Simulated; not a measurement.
# Th2H4, HSE06: a self-consistent calculation at fixed positions

Program: an electronic-structure code (development build), plane waves with its own PAW datasets. The cell is strained, with displaced atoms. It was generated, and needn't be a real material.

## Input

Lengths are in Å, energies in eV and positions fractional. Keys for the starting density, mixing and convergence are left out.

```yaml
crystal:
  lattice:
    - [-4.151381, -0.106867, 5.091211]
    - [2.053851, -2.104816, 2.571358]
    - [2.088364, 2.066976, 2.512382]
  atoms:
    - { symbol: Th, position: [0.002193, 0.013921, 0.989119] }
    - { symbol: Th, position: [0.505998, 0.484532, 0.501223] }
    - { symbol: H, position: [0.119288, 0.645302, 0.647365] }
    - { symbol: H, position: [0.628657, 0.108595, 0.098451] }
    - { symbol: H, position: [0.370266, 0.88952, 0.846858] }
    - { symbol: H, position: [0.875999, 0.397796, 0.344645] }
kpoints:
  mp_grid: { grid: [2, 3, 3], shift: [0, 0, 0] }
magnetization:
  spin_polarized: false
scf:
  occupations: { method: fermi_dirac }
hamiltonian:
  pseudopotentials: { kind: paw }
  xc: hse06
basis:
  ecutwfc: 420
```

## Result

The hybrid ran on the mesh above. Its free energy and density were then corrected to a 3×5×5 mesh, by adding the change that a PBE run showed between the two meshes.

- Free energy: -26538.7811 eV per cell, -4423.1302 eV per atom (its zero depends on the PAW datasets)
- Valence electrons: 28
- k-points at the start of the run: 10
- Spin: not polarised

Electrons near each atom are the smooth valence density's integral over a sphere (radii in Å: Th 1.40, H 0.66). The spheres may overlap, only waves up to 11 Å⁻¹ are summed, and the values aren't ionic charges.

| Atom | Electrons |
|---|---|
| Th 1 | 8.43 |
| Th 2 | 8.42 |
| H 3 | 0.67 |
| H 4 | 0.68 |
| H 5 | 0.67 |
| H 6 | 0.67 |

Long-wave Fourier components of the smooth valence density, as its integral over the cell times exp(-iG·r), in electrons:

| h k l | d, Å | Re | Im |
|---|---|---|---|
| 1 0 0 | 6.432 | 0.07 | 0.23 |
| 0 1 0 | 3.506 | 0.12 | -0.75 |
| 0 0 1 | 3.490 | 0.18 | 0.56 |
| 1 1 0 | 3.271 | 8.50 | -0.16 |
| 2 0 0 | 3.216 | 8.37 | -0.43 |
| 0 1 1 | 3.211 | 8.23 | 0.35 |
| 1 0 1 | 3.181 | 8.44 | 0.05 |
| 1 1 1 | 3.137 | -0.22 | -0.04 |
| 1 0 -1 | 2.965 | 4.57 | -0.16 |
| 1 -1 0 | 2.916 | 4.29 | -0.44 |
| 1 -1 -1 | 2.667 | -0.27 | 0.66 |
| 2 1 0 | 2.549 | -0.02 | -0.43 |
| 2 1 1 | 2.543 | 2.73 | -0.22 |
| 2 0 1 | 2.470 | 0.08 | 0.17 |

This state isn't known to be the ground state.
